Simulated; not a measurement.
# Sr2F2Bi2S4, r2SCAN: a self-consistent calculation at fixed positions

Program: an electronic-structure code (development build), plane waves with its own PAW datasets. The cell is a crystal's, with a point defect. It was generated, and needn't be a real material.

## Input

Lengths are in Å, energies in eV and positions fractional. Keys for the starting density, mixing and convergence are left out.

```yaml
crystal:
  lattice:
    - [4.044073, 0.029009, 0.054513]
    - [0.029009, 4.028632, 0.03523]
    - [0.184614, 0.119311, 13.272133]
  atoms:
    - { symbol: Sr, position: [0.260661, 0.252374, 0.097356] }
    - { symbol: Sr, position: [0.761338, 0.742245, 0.902465] }
    - { symbol: F, position: [0.73796, 0.229714, 0.001932] }
    - { symbol: F, position: [0.249807, 0.738492, 0.993396] }
    - { symbol: Bi, position: [0.272137, 0.239973, 0.629056] }
    - { symbol: Bi, position: [0.736392, 0.747171, 0.364719] }
    - { symbol: S, position: [0.259747, 0.230539, 0.378397] }
    - { symbol: S, position: [0.749314, 0.746513, 0.622301] }
    - { symbol: S, position: [0.250111, 0.237098, 0.813003] }
    - { symbol: S, position: [0.742686, 0.749661, 0.191004] }
kpoints:
  mp_grid: { grid: [5, 5, 2], shift: [0.0, 0.0, 0.5] }
magnetization:
  spin_polarized: false
scf:
  occupations: { method: cold, width: 0.1161 }
  lower_state_search: "off"
hamiltonian:
  pseudopotentials: { kind: paw }
  xc: r2scan
basis:
  ecutwfc: 500
```

## Result

- Free energy: -37188.6590 eV per cell, -3718.8659 eV per atom (its zero depends on the PAW datasets)
- Energy extrapolated to zero smearing: -37188.6590 eV per cell
- Valence electrons: 88
- k-points at the start of the run: 25
- Spin: not polarised

Electrons near each atom are the smooth valence density's integral over a sphere (radii in Å: Sr 1.40, F 0.96, Bi 1.40, S 1.32). The spheres may overlap, only waves up to 11 Å⁻¹ are summed, and the values aren't ionic charges.

| Atom | Electrons |
|---|---|
| Sr 1 | 8.09 |
| Sr 2 | 8.11 |
| F 3 | 6.79 |
| F 4 | 6.79 |
| Bi 5 | 12.69 |
| Bi 6 | 12.78 |
| S 7 | 5.29 |
| S 8 | 5.28 |
| S 9 | 5.43 |
| S 10 | 5.52 |

Long-wave Fourier components of the smooth valence density, as the integral over the cell of the density times exp(-iG·r), in electrons:

| h k l | d, Å | Re | Im |
|---|---|---|---|
| 0 0 1 | 13.267 | 6.00 | -0.17 |
| 0 0 2 | 6.633 | 9.57 | 0.55 |
| 0 0 3 | 4.422 | 23.7 | 1.80 |
| 1 0 0 | 4.043 | -3.13 | 0.06 |
| 0 1 0 | 4.028 | 1.11 | 0.10 |
| 1 0 1 | 3.897 | 10.8 | 0.57 |
| 0 1 1 | 3.873 | 8.60 | 0.54 |
| 1 0 -1 | 3.838 | -8.42 | -0.30 |
| 0 1 -1 | 3.836 | -9.40 | -0.15 |
| 1 0 2 | 3.495 | -16.3 | 0.28 |
| 0 1 2 | 3.470 | -17.5 | -1.11 |
| 0 1 -2 | 3.417 | 17.4 | -0.54 |
| 1 0 -2 | 3.411 | 15.8 | -1.92 |
| 0 0 4 | 3.317 | -19.1 | -0.63 |

This state isn't known to be the ground state.
